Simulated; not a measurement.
# CdNPbCl2, PBE: a self-consistent calculation at fixed positions

Program: an electronic-structure code (development build), plane waves with its own PAW datasets. The cell is a crystal's, with a point defect. It was generated, and needn't be a real material.

## Input

Lengths are in Å, energies in eV and positions fractional. Keys for the starting density, mixing and convergence are left out.

```yaml
crystal:
  lattice:
    - [-4.391749, 0.038692, -0.011519]
    - [0.052398, -4.551244, 4.481592]
    - [-0.028605, 4.616966, 4.548204]
  atoms:
    - { symbol: Cd, position: [0.007582, 0.965555, 0.027292] }
    - { symbol: "N", position: [0.943971, 0.764187, 0.227457] }
    - { symbol: Pb, position: [0.928509, 0.21754, 0.769238] }
    - { symbol: Cl, position: [0.478962, 0.267123, 0.257043] }
    - { symbol: Cl, position: [0.501331, 0.778051, 0.825511] }
kpoints:
  mp_grid: { grid: [4, 3, 3], shift: [0.0, 0.5, 0.5] }
magnetization:
  spin_polarized: false
scf:
  occupations: { method: fermi_dirac, width: 0.1176 }
  lower_state_search: "off"
hamiltonian:
  pseudopotentials: { kind: paw }
  xc: pbe
basis:
  ecutwfc: 420
```

## Result

- Free energy: -22697.2348 eV per cell, -4539.4470 eV per atom (its zero depends on the PAW datasets)
- Energy extrapolated to zero smearing: -22697.0278 eV per cell
- Valence electrons: 53
- k-points at the start of the run: 19
- Spin: not polarised

Electrons near each atom are the smooth valence density's integral over a sphere (radii in Å: Cd 1.40, N 1.02, Pb 1.40, Cl 1.28). The spheres may overlap, only waves up to 11 Å⁻¹ are summed, and the values aren't ionic charges.

| Atom | Electrons |
|---|---|
| Cd 1 | 19.25 |
| N 2 | 4.42 |
| Pb 3 | 11.89 |
| Cl 4 | 6.04 |
| Cl 5 | 6.09 |

Long-wave Fourier components of the smooth valence density, as its integral over the cell times exp(-iG·r), in electrons:

| h k l | d, Å | Re | Im |
|---|---|---|---|
| 0 0 1 | 6.480 | 22.3 | 3.05 |
| 0 1 0 | 6.386 | 20.7 | -2.94 |
| 0 1 -1 | 4.583 | 12.0 | 4.97 |
| 0 1 1 | 4.514 | 21.3 | 5.74 |
| 1 0 0 | 4.391 | 18.7 | 4.38 |
| 1 0 1 | 3.650 | 11.2 | 2.21 |
| 1 -1 0 | 3.646 | 14.3 | 1.28 |
| 1 0 -1 | 3.621 | 17.6 | -2.28 |
| 1 1 0 | 3.591 | 18.0 | -0.78 |
| 0 0 2 | 3.240 | -3.86 | -0.21 |
| 1 -1 1 | 3.199 | -5.24 | -8.24 |
| 0 2 0 | 3.193 | -5.15 | 5.31 |
| 1 -1 -1 | 3.156 | 31.1 | 5.87 |
| 1 1 -1 | 3.143 | -3.12 | -2.64 |

This state isn't known to be the ground state.
